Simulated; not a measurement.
# Ho2Pt6, r2SCAN: a self-consistent calculation at fixed positions

Program: an electronic-structure code (development build), plane waves with its own PAW datasets. The cell matches entry 2310228 of the Crystallography Open Database, at 1.046 times its volume per atom.

## Input

Lengths are in Å, energies in eV and positions fractional. Keys for the starting density, mixing and convergence are left out.

```yaml
crystal:
  lattice:
    - [8.23783344, 0.0, 0.0]
    - [0.0, 4.11891672, 0.0]
    - [0.0, 0.0, 4.11891672]
  atoms:
    - { symbol: Ho, position: [0.0, 0.0, 0.0], spin: 4.0 }
    - { symbol: Ho, position: [0.5, 0.0, 0.0], spin: -4.0 }
    - { symbol: Pt, position: [0.0, 0.5, 0.5], spin: 0.0 }
    - { symbol: Pt, position: [0.5, 0.5, 0.5], spin: 0.0 }
    - { symbol: Pt, position: [0.25, 0.0, 0.5], spin: 0.0 }
    - { symbol: Pt, position: [0.75, 0.0, 0.5], spin: 0.0 }
    - { symbol: Pt, position: [0.25, 0.5, 0.0], spin: 0.0 }
    - { symbol: Pt, position: [0.75, 0.5, 0.0], spin: 0.0 }
kpoints:
  mp_grid: { grid: [3, 5, 5], shift: [0.5, 0.0, 0.0] }
magnetization:
  spin_polarized: true
scf:
  occupations: { method: fermi_dirac }
hamiltonian:
  pseudopotentials: { kind: paw }
  xc: r2scan
basis:
  ecutwfc: 500
```

## Result

- Free energy: -97893.3398 eV per cell, -12236.6675 eV per atom (its zero depends on the PAW datasets)
- Energy extrapolated to zero smearing: -97893.2716 eV per cell
- Valence electrons: 150
- k-points at the start of the run: 38 (the crystal's symmetry wasn't imposed)
- Spin: collinear
- Total spin moment of the cell: about 0.0 μB

Electrons near each atom are the smooth valence density's integral over a sphere (radii in Å: Ho 1.40, Pt 1.40). The spheres may overlap, only waves up to 11 Å⁻¹ are summed, and the values aren't ionic charges. The spin moments are the program's own, from other spheres that don't overlap.

| Atom | Electrons | Spin moment, μB |
|---|---|---|
| Ho 1 | 18.97 | 3.97 |
| Ho 2 | 18.97 | -3.97 |
| Pt 3 | 17.01 | 0.01 |
| Pt 4 | 17.01 | -0.01 |
| Pt 5 | 17.02 | 0.00 |
| Pt 6 | 17.02 | 0.00 |
| Pt 7 | 17.02 | 0.00 |
| Pt 8 | 17.02 | 0.00 |

Long-wave Fourier components of the smooth valence density, as its integral over the cell times exp(-iG·r), in electrons:

| h k l | d, Å | Re | Im |
|---|---|---|---|
| 0 0 1 | 4.119 | 4.88 | 0.00 |
| 0 1 0 | 4.119 | 4.88 | 0.00 |
| 2 0 0 | 4.119 | 4.86 | 0.00 |
| 0 1 1 | 2.913 | 5.07 | 0.00 |
| 0 1 -1 | 2.913 | 5.07 | 0.00 |
| 2 0 1 | 2.913 | 5.07 | 0.00 |
| 2 0 -1 | 2.913 | 5.07 | 0.00 |
| 2 1 0 | 2.913 | 5.07 | 0.00 |
| 2 -1 0 | 2.913 | 5.07 | 0.00 |
| 2 1 1 | 2.378 | 72.2 | 0.00 |
| 2 1 -1 | 2.378 | 72.2 | 0.00 |
| 2 -1 1 | 2.378 | 72.2 | 0.00 |
| 2 -1 -1 | 2.378 | 72.2 | 0.00 |
| 0 0 2 | 2.059 | 59.4 | 0.00 |

This state isn't known to be the ground state. An open f shell has many self-consistent states, and a run often ends in a higher one.
